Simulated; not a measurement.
# Ag4Hg2S6CdTl, PBE: a self-consistent calculation at fixed positions

Program: an electronic-structure code (development build), plane waves with its own PAW datasets. The cell is a stack of two films. It was generated, and needn't be a real material.

## Input

Lengths are in Å, energies in eV and positions fractional. Keys for the starting density, mixing and convergence are left out.

```yaml
crystal:
  lattice:
    - [3.811898, 0.046061, 0.03006]
    - [1.039546, 6.596444, -0.017068]
    - [0.094796, -0.045594, 12.0629]
  atoms:
    - { symbol: Ag, position: [0.372289, 0.277591, 0.273219] }
    - { symbol: Ag, position: [0.109403, 0.600005, 0.604285] }
    - { symbol: Ag, position: [0.112856, 0.091033, 0.065666] }
    - { symbol: Ag, position: [0.369685, 0.769636, 0.401513] }
    - { symbol: Hg, position: [0.737516, 0.691117, 0.165735] }
    - { symbol: Hg, position: [0.757281, 0.183586, 0.50214] }
    - { symbol: S, position: [0.968673, 0.441589, 0.410573] }
    - { symbol: S, position: [0.549805, 0.418999, 0.077883] }
    - { symbol: S, position: [0.546516, 0.915064, 0.585312] }
    - { symbol: S, position: [0.959093, 0.952102, 0.253337] }
    - { symbol: Cd, position: [0.593652, 0.014774, 0.920034] }
    - { symbol: Tl, position: [0.582459, 0.509647, 0.915381] }
    - { symbol: S, position: [0.587446, 0.250868, 0.741872] }
    - { symbol: S, position: [0.108382, 0.750698, 0.835256] }
kpoints:
  mp_grid: { grid: [5, 3, 2], shift: [0.5, 0.5, 0.0] }
magnetization:
  spin_polarized: false
scf:
  occupations: { method: fermi_dirac }
  lower_state_search: "off"
hamiltonian:
  pseudopotentials: { kind: paw }
  xc: pbe
basis:
  ecutwfc: 420
```

## Result

- Free energy: -83096.4620 eV per cell, -5935.4616 eV per atom (its zero depends on the PAW datasets)
- Energy extrapolated to zero smearing: -83096.3890 eV per cell
- Valence electrons: 185
- k-points at the start of the run: 16
- Spin: not polarised

Electrons near each atom are the smooth valence density's integral over a sphere (radii in Å: Ag 1.40, Hg 1.40, S 1.32, Cd 1.40, Tl 1.40). The spheres may overlap, only waves up to 11 Å⁻¹ are summed, and the values aren't ionic charges.

| Atom | Electrons |
|---|---|
| Ag 1 | 18.01 |
| Ag 2 | 17.84 |
| Ag 3 | 18.10 |
| Ag 4 | 17.97 |
| Hg 5 | 18.73 |
| Hg 6 | 18.73 |
| S 7 | 5.43 |
| S 8 | 5.80 |
| S 9 | 5.29 |
| S 10 | 5.38 |
| Cd 11 | 18.80 |
| Tl 12 | 11.68 |
| S 13 | 5.08 |
| S 14 | 5.27 |

Long-wave Fourier components of the smooth valence density, as its integral over the cell times exp(-iG·r), in electrons:

| h k l | d, Å | Re | Im |
|---|---|---|---|
| 0 0 1 | 12.062 | 0.42 | -23.7 |
| 0 1 0 | 6.583 | 7.64 | 0.02 |
| 0 0 2 | 6.031 | 23.9 | 0.88 |
| 0 1 -1 | 5.798 | 17.9 | -2.50 |
| 0 1 1 | 5.760 | 12.2 | -6.10 |
| 0 1 -2 | 4.464 | 13.2 | -16.1 |
| 0 1 2 | 4.430 | 19.5 | 4.84 |
| 0 0 3 | 4.021 | -10.2 | 19.9 |
| 1 0 0 | 3.758 | -18.3 | 5.37 |
| 1 0 1 | 3.605 | -16.1 | 14.0 |
| 1 0 -1 | 3.571 | -2.19 | 7.10 |
| 1 1 0 | 3.528 | 0.68 | 9.77 |
| 0 1 -3 | 3.443 | -4.61 | 0.90 |
| 0 1 3 | 3.419 | 3.10 | -11.9 |

This state isn't known to be the ground state.
